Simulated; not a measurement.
# Tl8La2, a composed functional: a self-consistent calculation at fixed positions

Program: an electronic-structure code (development build), plane waves with its own PAW datasets. The cell is a known structure type with other elements put in, then strained and with its atoms displaced. It was generated, and needn't be a real material.

## Input

Lengths are in Å, energies in eV and positions fractional. Keys for the starting density, mixing and convergence are left out.

```yaml
crystal:
  lattice:
    - [0.037362, 5.29556, 0.015236]
    - [6.134671, -2.604462, -0.015912]
    - [-1.607743, 2.60967, -9.453513]
  atoms:
    - { symbol: Tl, position: [0.386615, 0.240119, 0.43873] }
    - { symbol: Tl, position: [0.609862, 0.745447, 0.543862] }
    - { symbol: Tl, position: [0.165217, 0.269552, 0.954616] }
    - { symbol: Tl, position: [0.868025, 0.754008, 0.036069] }
    - { symbol: Tl, position: [0.149485, 0.929459, 0.685425] }
    - { symbol: Tl, position: [0.895487, 0.059303, 0.323935] }
    - { symbol: Tl, position: [0.544951, 0.203623, 0.102431] }
    - { symbol: Tl, position: [0.444393, 0.764502, 0.873376] }
    - { symbol: La, position: [0.194232, 0.636457, 0.286642] }
    - { symbol: La, position: [0.78547, 0.326039, 0.712423] }
kpoints:
  mp_grid: { grid: [3, 2, 1], shift: [0, 0, 0] }
magnetization:
  spin_polarized: false
scf:
  occupations: { method: cold, width: 0.0226 }
hamiltonian:
  pseudopotentials: { kind: paw }
  xc:
    exchange: pbe
    correlation: pbe
    exx: { coeff: 0.397, omega: 0.124 }
basis:
  ecutwfc: 420
```

## Result

The hybrid ran on the mesh above. Its free energy and density were then corrected to a 4×3×2 mesh, by adding the change that a PBE run showed between the two meshes.

- Free energy: -104113.9167 eV per cell, -10411.3917 eV per atom (its zero depends on the PAW datasets)
- Valence electrons: 126
- k-points at the start of the run: 4
- Spin: not polarised

Electrons near each atom are the smooth valence density's integral over a sphere (radii in Å: Tl 1.40, La 1.40). The spheres may overlap, only waves up to 11 Å⁻¹ are summed, and the values aren't ionic charges.

| Atom | Electrons |
|---|---|
| Tl 1 | 11.33 |
| Tl 2 | 11.33 |
| Tl 3 | 11.33 |
| Tl 4 | 11.29 |
| Tl 5 | 11.32 |
| Tl 6 | 11.35 |
| Tl 7 | 11.28 |
| Tl 8 | 11.29 |
| La 9 | 8.00 |
| La 10 | 8.01 |

Long-wave Fourier components of the smooth valence density, as its integral over the cell times exp(-iG·r), in electrons:

| h k l | d, Å | Re | Im |
|---|---|---|---|
| 0 0 1 | 9.463 | 4.00 | 1.10 |
| 0 1 0 | 6.065 | 14.5 | 0.12 |
| 0 1 -1 | 5.548 | 6.07 | -0.23 |
| 1 0 0 | 4.807 | -4.74 | -3.72 |
| 0 1 1 | 4.756 | -14.6 | -1.18 |
| 1 -1 1 | 4.751 | -3.28 | -3.69 |
| 0 0 2 | 4.732 | 10.4 | 3.79 |
| 1 0 1 | 4.641 | 8.84 | -3.67 |
| 1 -1 0 | 4.612 | 12.2 | -0.80 |
| 0 1 -2 | 4.078 | -8.30 | 0.68 |
| 1 0 -1 | 4.002 | -0.01 | 1.62 |
| 1 -1 2 | 3.955 | -1.01 | 3.59 |
| 1 0 2 | 3.729 | 0.32 | 2.93 |
| 1 -1 -1 | 3.726 | -4.50 | 1.62 |

This state isn't known to be the ground state.
